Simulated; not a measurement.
# Er3Sm2, a composed functional: a self-consistent calculation at fixed positions

Program: an electronic-structure code (development build), plane waves with its own PAW datasets. The cell is a known structure type with other elements put in, at an estimated volume. It was generated, and needn't be a real material.

## Input

Lengths are in Å, energies in eV and positions fractional. Keys for the starting density, mixing and convergence are left out.

```yaml
crystal:
  lattice:
    - [8.663828, 0.0, 0.0]
    - [0.0, 7.186789, 0.0]
    - [0.0, 0.0, 5.842021]
  atoms:
    - { symbol: Er, position: [0.5, 0.0, 0.0] }
    - { symbol: Sm, position: [0.5, 0.5, 0.5] }
    - { symbol: Er, position: [0.0, 0.0, 0.5] }
    - { symbol: Sm, position: [0.5, 0.0, 0.5] }
    - { symbol: Er, position: [0.0, 0.0, 0.0] }
kpoints:
  mp_grid: { grid: [2, 3, 3], shift: [0.5, 0.0, 0.0] }
magnetization:
  spin_polarized: false
scf:
  occupations: { method: fermi_dirac }
  lower_state_search: "off"
hamiltonian:
  pseudopotentials: { kind: paw }
  xc: { exchange: b88, correlation: pbe }
basis:
  ecutwfc: 420
```

## Result

- Free energy: -52884.4338 eV per cell, -10576.8868 eV per atom (its zero depends on the PAW datasets)
- Energy extrapolated to zero smearing: -52882.7465 eV per cell
- Valence electrons: 98
- k-points at the start of the run: 4
- Spin: not polarised

Electrons near each atom are the smooth valence density's integral over a sphere (radii in Å: Er 1.40, Sm 1.40). The spheres may overlap, only waves up to 11 Å⁻¹ are summed, and the values aren't ionic charges.

| Atom | Electrons |
|---|---|
| Er 1 | 20.05 |
| Sm 2 | 13.61 |
| Er 3 | 20.06 |
| Sm 4 | 13.82 |
| Er 5 | 20.06 |

Long-wave Fourier components of the smooth valence density, as its integral over the cell times exp(-iG·r), in electrons:

| h k l | d, Å | Re | Im |
|---|---|---|---|
| 1 0 0 | 8.664 | -8.62 | 0.00 |
| 0 1 0 | 7.187 | 60.4 | 0.00 |
| 0 0 1 | 5.842 | -6.92 | 0.00 |
| 1 1 0 | 5.531 | 18.7 | 0.00 |
| 1 -1 0 | 5.531 | 18.7 | 0.00 |
| 1 0 1 | 4.844 | 6.01 | 0.00 |
| 1 0 -1 | 4.844 | 6.01 | 0.00 |
| 0 1 1 | 4.533 | 17.6 | 0.00 |
| 0 1 -1 | 4.533 | 17.6 | 0.00 |
| 2 0 0 | 4.332 | 75.3 | 0.00 |
| 1 1 1 | 4.017 | -16.9 | 0.00 |
| 1 1 -1 | 4.017 | -16.9 | 0.00 |
| 1 -1 1 | 4.017 | -16.9 | 0.00 |
| 1 -1 -1 | 4.017 | -16.9 | 0.00 |

This state isn't known to be the ground state.
